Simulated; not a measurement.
# Ag2K2F8, a composed functional: a self-consistent calculation at fixed positions

Program: an electronic-structure code (development build), plane waves with its own PAW datasets. The cell matches entry 1509325 of the Crystallography Open Database, at 0.989 times its volume per atom.

## Input

Lengths are in Å, energies in eV and positions fractional. Keys for the starting density, mixing and convergence are left out.

```yaml
crystal:
  lattice:
    - [-2.93873914, 2.93873914, 5.55371888]
    - [2.93873914, -2.93873914, 5.55371888]
    - [2.93873914, 2.93873914, -5.55371888]
  atoms:
    - { symbol: Ag, position: [0.5, 0.0, 0.5] }
    - { symbol: Ag, position: [0.0, 0.5, 0.5] }
    - { symbol: K, position: [0.25, 0.25, 0.0] }
    - { symbol: K, position: [0.75, 0.75, 0.0] }
    - { symbol: F, position: [0.781, 0.281, 0.822] }
    - { symbol: F, position: [0.281, 0.459, 0.5] }
    - { symbol: F, position: [0.459, 0.959, 0.178] }
    - { symbol: F, position: [0.959, 0.781, 0.5] }
    - { symbol: F, position: [0.719, 0.541, 0.5] }
    - { symbol: F, position: [0.219, 0.719, 0.178] }
    - { symbol: F, position: [0.041, 0.219, 0.5] }
    - { symbol: F, position: [0.541, 0.041, 0.822] }
kpoints:
  mp_grid: { grid: [4, 4, 4], shift: [0.5, 0.5, 0.5] }
magnetization:
  spin_polarized: false
scf:
  occupations: { method: fermi_dirac, width: 0.0229 }
  lower_state_search: "off"
hamiltonian:
  pseudopotentials: { kind: paw }
  xc: { exchange: slater, correlation: lda }
basis:
  ecutwfc: 420
```

## Result

- Free energy: -24257.2406 eV per cell, -2021.4367 eV per atom (its zero depends on the PAW datasets)
- Energy extrapolated to zero smearing: -24257.2406 eV per cell
- Valence electrons: 112
- k-points at the start of the run: 11
- Spin: not polarised

Electrons near each atom are the smooth valence density's integral over a sphere (radii in Å: Ag 1.40, K 1.40, F 0.96). The spheres may overlap, only waves up to 11 Å⁻¹ are summed, and the values aren't ionic charges.

| Atom | Electrons |
|---|---|
| Ag 1 | 18.79 |
| Ag 2 | 18.79 |
| K 3 | 7.87 |
| K 4 | 7.87 |
| F 5 | 6.67 |
| F 6 | 6.67 |
| F 7 | 6.67 |
| F 8 | 6.67 |
| F 9 | 6.67 |
| F 10 | 6.67 |
| F 11 | 6.67 |
| F 12 | 6.67 |

Long-wave Fourier components of the smooth valence density, as its integral over the cell times exp(-iG·r), in electrons:

| h k l | d, Å | Re | Im |
|---|---|---|---|
| 1 1 -1 | 5.554 | 21.4 | 0.00 |
| 0 0 1 | 4.156 | -30.8 | 0.00 |
| 1 -1 0 | 4.156 | -30.8 | 0.00 |
| 2 0 -1 | 3.328 | -38.3 | 0.00 |
| 0 2 -1 | 3.328 | -38.3 | 0.00 |
| 1 1 0 | 3.328 | -38.3 | 0.00 |
| 1 1 -2 | 3.328 | -38.3 | 0.00 |
| 1 -1 1 | 2.939 | 15.5 | 0.00 |
| 1 -1 -1 | 2.939 | 15.5 | 0.00 |
| 2 2 -2 | 2.777 | -8.51 | 0.00 |
| 0 2 0 | 2.598 | 12.1 | 0.00 |
| 0 2 -2 | 2.598 | 12.1 | 0.00 |
| 2 0 0 | 2.598 | 12.1 | 0.00 |
| 2 0 -2 | 2.598 | 12.1 | 0.00 |

This state isn't known to be the ground state.
